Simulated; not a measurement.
# Ir6Sc2B2, a composed functional: a self-consistent calculation at fixed positions

Program: an electronic-structure code (development build), plane waves with its own PAW datasets. The cell is disordered. It was generated, and needn't be a real material.

## Input

Lengths are in Å, energies in eV and positions fractional. Keys for the starting density, mixing and convergence are left out.

```yaml
crystal:
  lattice:
    - [5.030765, 0.332303, -0.265582]
    - [0.564038, 6.518015, -0.020919]
    - [0.739604, -0.43019, 4.343158]
  atoms:
    - { symbol: Ir, position: [0.077507, 0.481508, 0.009082] }
    - { symbol: Ir, position: [0.1943, 0.842177, 0.120346] }
    - { symbol: Ir, position: [0.45992, 0.05364, 0.803424] }
    - { symbol: Ir, position: [0.275914, 0.387427, 0.47276] }
    - { symbol: Ir, position: [0.721148, 0.460838, 0.595067] }
    - { symbol: Ir, position: [0.652217, 0.711187, 0.208581] }
    - { symbol: Sc, position: [0.930365, 0.804328, 0.654308] }
    - { symbol: Sc, position: [0.734429, 0.100533, 0.274195] }
    - { symbol: B, position: [0.170334, 0.082939, 0.483935] }
    - { symbol: B, position: [0.612926, 0.400813, 0.054869] }
kpoints:
  mp_grid: { grid: [4, 3, 4], shift: [0.0, 0.5, 0.5] }
magnetization:
  spin_polarized: false
scf:
  occupations: { method: fermi_dirac }
  lower_state_search: "off"
hamiltonian:
  pseudopotentials: { kind: paw }
  xc: { exchange: r2scan, correlation: pbe }
basis:
  ecutwfc: 500
```

## Result

- Free energy: -76272.5420 eV per cell, -7627.2542 eV per atom (its zero depends on the PAW datasets)
- Energy extrapolated to zero smearing: -76272.4255 eV per cell
- Valence electrons: 130
- k-points at the start of the run: 24
- Spin: not polarised

Electrons near each atom are the smooth valence density's integral over a sphere (radii in Å: Ir 1.40, Sc 1.40, B 1.15). The spheres may overlap, only waves up to 11 Å⁻¹ are summed, and the values aren't ionic charges.

| Atom | Electrons |
|---|---|
| Ir 1 | 16.35 |
| Ir 2 | 16.48 |
| Ir 3 | 16.17 |
| Ir 4 | 16.42 |
| Ir 5 | 16.37 |
| Ir 6 | 16.48 |
| Sc 7 | 10.09 |
| Sc 8 | 10.09 |
| B 9 | 2.95 |
| B 10 | 2.94 |

Long-wave Fourier components of the smooth valence density, as its integral over the cell times exp(-iG·r), in electrons:

| h k l | d, Å | Re | Im |
|---|---|---|---|
| 0 1 0 | 6.432 | -11.0 | 7.66 |
| 1 0 0 | 4.952 | -2.71 | 0.26 |
| 0 0 1 | 4.377 | 0.49 | -7.04 |
| 1 1 0 | 4.274 | -16.8 | 5.21 |
| 0 1 -1 | 3.807 | -2.26 | 13.3 |
| 1 -1 0 | 3.648 | -5.09 | -11.6 |
| 1 0 1 | 3.501 | 6.08 | -12.0 |
| 0 1 1 | 3.455 | 19.4 | 14.4 |
| 0 2 0 | 3.216 | 14.0 | 14.1 |
| 1 1 1 | 3.117 | -7.36 | -14.4 |
| 1 0 -1 | 3.095 | 4.64 | -7.66 |
| 1 -1 1 | 3.034 | -4.60 | -4.30 |
| 1 1 -1 | 3.002 | -1.47 | 6.45 |
| 1 2 0 | 2.923 | 17.2 | 10.5 |

This state isn't known to be the ground state.
